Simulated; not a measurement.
# Cu2Ir4S8, r2SCAN: a self-consistent calculation at fixed positions

Program: an electronic-structure code (development build), plane waves with its own PAW datasets. The cell is a slab in vacuum. It was generated, and needn't be a real material.

## Input

Lengths are in Å, energies in eV and positions fractional. Keys for the starting density, mixing and convergence are left out.

```yaml
crystal:
  lattice:
    - [7.012009, 0.0, 0.0]
    - [0.301883, -6.692634, 0.0]
    - [0.0, 0.0, 20.84300799]
  atoms:
    - { symbol: Cu, position: [0.943906, 0.050483, 0.40781062], spin: 1.0 }
    - { symbol: Cu, position: [0.452967, 0.051827, 0.53422338], spin: 1.0 }
    - { symbol: Ir, position: [0.934308, 0.299012, 0.58992289], spin: 1.0 }
    - { symbol: Ir, position: [0.692602, 0.569174, 0.46387468], spin: 1.0 }
    - { symbol: Ir, position: [0.922735, 0.801678, 0.5817565], spin: 1.0 }
    - { symbol: Ir, position: [0.197937, 0.582949, 0.46532651], spin: 1.0 }
    - { symbol: S, position: [0.427859, 0.807934, 0.45501876], spin: 0.0 }
    - { symbol: S, position: [0.703031, 0.557184, 0.58022741], spin: 0.0 }
    - { symbol: S, position: [0.445845, 0.315405, 0.45882009], spin: 0.0 }
    - { symbol: S, position: [0.187816, 0.567793, 0.57776875], spin: 0.0 }
    - { symbol: S, position: [0.955941, 0.299384, 0.47848621], spin: 0.0 }
    - { symbol: S, position: [0.704537, 0.043057, 0.59218938], spin: 0.0 }
    - { symbol: S, position: [0.951513, 0.792307, 0.46887373], spin: 0.0 }
    - { symbol: S, position: [0.202203, 0.053224, 0.59103954], spin: 0.0 }
kpoints:
  mp_grid: { grid: [3, 3, 1], shift: [0.0, 0.0, 0.0] }
magnetization:
  spin_polarized: true
scf:
  occupations: { method: fermi_dirac }
hamiltonian:
  pseudopotentials: { kind: paw }
  xc: r2scan
efield:
  axis: 3
  dipole_correction: true
  amplitude: -0.179
basis:
  ecutwfc: 500
```

## Result

- Free energy: -68301.9605 eV per cell, -4878.7115 eV per atom (its zero depends on the PAW datasets)
- Energy extrapolated to zero smearing: -68301.7918 eV per cell
- Valence electrons: 154
- k-points at the start of the run: 5
- Spin: collinear, with every site's spin moment under 0.01 μB

Electrons near each atom are the smooth valence density's integral over a sphere (radii in Å: Cu 1.40, Ir 1.40, S 1.32). The spheres may overlap, only waves up to 11 Å⁻¹ are summed, and the values aren't ionic charges.

| Atom | Electrons |
|---|---|
| Cu 1 | 18.45 |
| Cu 2 | 18.96 |
| Ir 3 | 15.98 |
| Ir 4 | 15.90 |
| Ir 5 | 16.20 |
| Ir 6 | 16.20 |
| S 7 | 5.45 |
| S 8 | 5.46 |
| S 9 | 5.29 |
| S 10 | 5.35 |
| S 11 | 5.44 |
| S 12 | 5.64 |
| S 13 | 5.79 |
| S 14 | 5.37 |

Long-wave Fourier components of the smooth valence density, as its integral over the cell times exp(-iG·r), in electrons:

| h k l | d, Å | Re | Im |
|---|---|---|---|
| 0 0 1 | 20.843 | -139 | 10.6 |
| 0 0 2 | 10.421 | 99.6 | -15.6 |
| 1 0 0 | 7.005 | 27.1 | 13.0 |
| 0 0 3 | 6.948 | -49.2 | 12.6 |
| 0 1 0 | 6.693 | 7.18 | 3.50 |
| 1 0 1 | 6.640 | -23.8 | -7.67 |
| 1 0 -1 | 6.640 | -18.1 | -12.7 |
| 0 1 1 | 6.372 | -2.36 | -3.34 |
| 0 1 -1 | 6.372 | -6.58 | -5.43 |
| 1 0 2 | 5.814 | 9.28 | -0.48 |
| 1 0 -2 | 5.814 | 0.29 | 6.30 |
| 0 1 2 | 5.631 | -6.51 | 2.75 |
| 0 1 -2 | 5.631 | 1.62 | 10.2 |
| 0 0 4 | 5.211 | 3.51 | -3.19 |

This state isn't known to be the ground state.
